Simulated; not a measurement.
# Cr4Si2O8, PBE: a self-consistent calculation at fixed positions

Program: an electronic-structure code (development build), plane waves with its own PAW datasets. The cell is strained, with displaced atoms. It was generated, and needn't be a real material.

## Input

Lengths are in Å, energies in eV and positions fractional. Keys for the starting density, mixing and convergence are left out.

```yaml
crystal:
  lattice:
    - [-2.893554, -0.094419, 4.792358]
    - [2.928105, -0.131407, 4.812907]
    - [2.874607, 5.54614, -0.121255]
  atoms:
    - { symbol: Cr, position: [0.458914, 0.489945, 0.246048] }
    - { symbol: Cr, position: [0.764707, 0.793377, 0.270848] }
    - { symbol: Cr, position: [0.527851, 0.519599, 0.756662] }
    - { symbol: Cr, position: [0.240154, 0.244052, 0.740055] }
    - { symbol: Si, position: [0.12104, 0.140535, 0.243132] }
    - { symbol: Si, position: [0.856681, 0.873537, 0.7588] }
    - { symbol: O, position: [0.359738, 0.108407, 0.122816] }
    - { symbol: O, position: [0.13706, 0.32114, 0.386765] }
    - { symbol: O, position: [0.293952, 0.746887, 0.394557] }
    - { symbol: O, position: [0.758619, 0.282425, 0.094522] }
    - { symbol: O, position: [0.640442, 0.883669, 0.888763] }
    - { symbol: O, position: [0.852796, 0.662073, 0.611596] }
    - { symbol: O, position: [0.718399, 0.241624, 0.578003] }
    - { symbol: O, position: [0.239579, 0.716116, 0.911603] }
kpoints:
  mp_grid: { grid: [4, 4, 3], shift: [0.5, 0.5, 0.5] }
magnetization:
  spin_polarized: false
scf:
  occupations: { method: fermi_dirac }
  lower_state_search: "off"
hamiltonian:
  pseudopotentials: { kind: paw }
  xc: pbe
basis:
  ecutwfc: 420
```

## Result

- Free energy: -19320.3450 eV per cell, -1380.0246 eV per atom (its zero depends on the PAW datasets)
- Energy extrapolated to zero smearing: -19319.9972 eV per cell
- Valence electrons: 112
- k-points at the start of the run: 24
- Spin: not polarised

Electrons near each atom are the smooth valence density's integral over a sphere (radii in Å: Cr 1.40, Si 1.40, O 0.95). The spheres may overlap, only waves up to 11 Å⁻¹ are summed, and the values aren't ionic charges.

| Atom | Electrons |
|---|---|
| Cr 1 | 13.88 |
| Cr 2 | 13.48 |
| Cr 3 | 13.49 |
| Cr 4 | 13.40 |
| Si 5 | 6.83 |
| Si 6 | 6.10 |
| O 7 | 5.83 |
| O 8 | 5.92 |
| O 9 | 5.74 |
| O 10 | 5.81 |
| O 11 | 5.84 |
| O 12 | 5.83 |
| O 13 | 5.72 |
| O 14 | 5.77 |

Long-wave Fourier components of the smooth valence density, as its integral over the cell times exp(-iG·r), in electrons:

| h k l | d, Å | Re | Im |
|---|---|---|---|
| 0 0 1 | 5.560 | -1.50 | -1.23 |
| 1 1 0 | 4.798 | -1.09 | 2.18 |
| 0 1 0 | 4.615 | -15.6 | 0.03 |
| 1 0 -1 | 4.555 | -12.4 | -1.02 |
| 1 0 0 | 4.509 | -19.8 | -0.46 |
| 0 1 1 | 4.495 | 13.4 | -2.42 |
| 1 1 -1 | 3.720 | 0.02 | 1.39 |
| 1 1 1 | 3.551 | 5.57 | -1.27 |
| 0 1 -1 | 3.027 | -0.63 | 2.85 |
| 1 0 -2 | 2.989 | 3.41 | 2.98 |
| 1 0 1 | 2.950 | -2.64 | -1.39 |
| 0 1 2 | 2.927 | -3.51 | -0.26 |
| 1 -1 -1 | 2.911 | -7.22 | -1.45 |
| 0 0 2 | 2.780 | -27.8 | 1.94 |

This state isn't known to be the ground state.
